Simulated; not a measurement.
# PtCl6Zn, PBE: a self-consistent calculation at fixed positions

Program: an electronic-structure code (development build), plane waves with its own PAW datasets. The cell is a known structure type with other elements put in, at an estimated volume. It was generated, and needn't be a real material.

## Input

Lengths are in Å, energies in eV and positions fractional. Keys for the starting density, mixing and convergence are left out.

```yaml
crystal:
  lattice:
    - [3.098032, 5.36594, 0.0]
    - [-3.098032, 5.36594, 0.0]
    - [0.0, -3.577294, 5.73157]
  atoms:
    - { symbol: Pt, position: [0.0, 0.0, 0.0] }
    - { symbol: Cl, position: [0.234, 0.644, 0.745] }
    - { symbol: Cl, position: [0.867, 0.234, 0.745] }
    - { symbol: Cl, position: [0.644, 0.867, 0.745] }
    - { symbol: Cl, position: [0.766, 0.356, 0.255] }
    - { symbol: Cl, position: [0.133, 0.766, 0.255] }
    - { symbol: Cl, position: [0.356, 0.133, 0.255] }
    - { symbol: Zn, position: [0.5, 0.5, 0.5] }
kpoints:
  mp_grid: { grid: [4, 4, 3], shift: [0.5, 0.5, 0.5] }
magnetization:
  spin_polarized: false
scf:
  occupations: { method: fermi_dirac }
  lower_state_search: "off"
hamiltonian:
  pseudopotentials: { kind: paw }
  xc: pbe
basis:
  ecutwfc: 420
```

## Result

- Free energy: -22323.2670 eV per cell, -2790.4084 eV per atom (its zero depends on the PAW datasets)
- Energy extrapolated to zero smearing: -22323.2646 eV per cell
- Valence electrons: 72
- k-points at the start of the run: 24
- Spin: not polarised

Electrons near each atom are the smooth valence density's integral over a sphere (radii in Å: Pt 1.40, Cl 1.28, Zn 1.40). The spheres may overlap, only waves up to 11 Å⁻¹ are summed, and the values aren't ionic charges.

| Atom | Electrons |
|---|---|
| Pt 1 | 17.02 |
| Cl 2 | 6.22 |
| Cl 3 | 6.22 |
| Cl 4 | 6.22 |
| Cl 5 | 6.22 |
| Cl 6 | 6.22 |
| Cl 7 | 6.22 |
| Zn 8 | 11.14 |

Long-wave Fourier components of the smooth valence density, as its integral over the cell times exp(-iG·r), in electrons:

| h k l | d, Å | Re | Im |
|---|---|---|---|
| 0 0 1 | 5.732 | 3.70 | 0.00 |
| 1 1 -1 | 5.122 | 6.15 | 0.00 |
| 0 1 0 | 5.122 | 6.15 | 0.00 |
| 1 0 0 | 5.122 | 6.15 | 0.00 |
| 1 1 0 | 4.552 | 29.1 | 0.00 |
| 0 1 -1 | 4.552 | 29.1 | 0.00 |
| 1 0 -1 | 4.552 | 29.1 | 0.00 |
| 1 1 -2 | 3.355 | 16.0 | 0.00 |
| 0 1 1 | 3.355 | 16.0 | 0.00 |
| 1 0 1 | 3.355 | 16.0 | 0.00 |
| 1 2 -1 | 3.098 | 9.73 | 0.00 |
| 2 1 -1 | 3.098 | 9.73 | 0.00 |
| 1 -1 0 | 3.098 | 9.73 | 0.00 |
| 0 1 -2 | 2.895 | 0.96 | 0.00 |

This state isn't known to be the ground state.
